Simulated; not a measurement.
# Sb2Fe2Se6, a composed functional: a self-consistent calculation at fixed positions

Program: an electronic-structure code (development build), plane waves with its own PAW datasets. The cell is a known structure type with other elements put in, then strained and with its atoms displaced. It was generated, and needn't be a real material.

## Input

Lengths are in Å, energies in eV and positions fractional. Keys for the starting density, mixing and convergence are left out.

```yaml
crystal:
  lattice:
    - [6.379415, -0.030254, 0.000261]
    - [-3.215908, 5.550767, 0.016419]
    - [-3.198165, 1.880472, 6.735344]
  atoms:
    - { symbol: Sb, position: [0.518945, 0.444349, 0.651332] }
    - { symbol: Fe, position: [0.818738, 0.148685, 0.496538] }
    - { symbol: Fe, position: [0.168617, 0.860434, 0.508162] }
    - { symbol: Se, position: [0.577941, 0.069196, 0.731794] }
    - { symbol: Se, position: [0.939147, 0.773269, 0.739143] }
    - { symbol: Se, position: [0.252402, 0.431382, 0.740084] }
    - { symbol: Sb, position: [0.459889, 0.567297, 0.338271] }
    - { symbol: Se, position: [0.446341, 0.94119, 0.244924] }
    - { symbol: Se, position: [0.112516, 0.269398, 0.228623] }
    - { symbol: Se, position: [0.724361, 0.593581, 0.222098] }
kpoints:
  mp_grid: { grid: [4, 4, 3], shift: [0.5, 0.5, 0.5] }
magnetization:
  spin_polarized: false
scf:
  occupations: { method: cold, width: 0.2499 }
  lower_state_search: "off"
hamiltonian:
  pseudopotentials: { kind: paw }
  xc:
    exchange: { pbe: { weight: 1.0, kappa: 0.5, mu: 0.1508 } }
    correlation: lyp
basis:
  ecutwfc: 420
```

## Result

- Free energy: -54297.5069 eV per cell, -5429.7507 eV per atom (its zero depends on the PAW datasets)
- Energy extrapolated to zero smearing: -54297.5432 eV per cell
- Valence electrons: 158
- k-points at the start of the run: 24
- Spin: not polarised

Electrons near each atom are the smooth valence density's integral over a sphere (radii in Å: Sb 1.40, Fe 1.40, Se 1.40). The spheres may overlap, only waves up to 11 Å⁻¹ are summed, and the values aren't ionic charges.

| Atom | Electrons |
|---|---|
| Sb 1 | 14.33 |
| Fe 2 | 15.29 |
| Fe 3 | 15.32 |
| Se 4 | 15.08 |
| Se 5 | 15.05 |
| Se 6 | 15.51 |
| Sb 7 | 14.52 |
| Se 8 | 15.23 |
| Se 9 | 15.26 |
| Se 10 | 15.32 |

Long-wave Fourier components of the smooth valence density, as its integral over the cell times exp(-iG·r), in electrons:

| h k l | d, Å | Re | Im |
|---|---|---|---|
| 0 0 1 | 6.730 | -42.7 | 0.07 |
| 1 -1 -1 | 5.356 | -9.01 | 2.96 |
| 0 1 0 | 5.330 | -3.35 | 1.36 |
| 1 0 0 | 5.315 | -15.4 | -3.16 |
| 0 1 1 | 4.866 | -4.06 | 2.47 |
| 1 -1 0 | 4.857 | 10.4 | 4.33 |
| 1 0 -1 | 4.827 | 1.96 | -4.59 |
| 1 -1 -2 | 3.740 | -6.59 | -1.10 |
| 1 0 1 | 3.726 | 0.37 | 5.92 |
| 0 1 -1 | 3.719 | -10.3 | -2.16 |
| 0 0 2 | 3.365 | -51.2 | -14.8 |
| 0 1 2 | 3.272 | 13.8 | -0.21 |
| 1 -1 1 | 3.261 | 13.4 | -2.83 |
| 1 0 -2 | 3.251 | 17.7 | 3.25 |

This state isn't known to be the ground state.
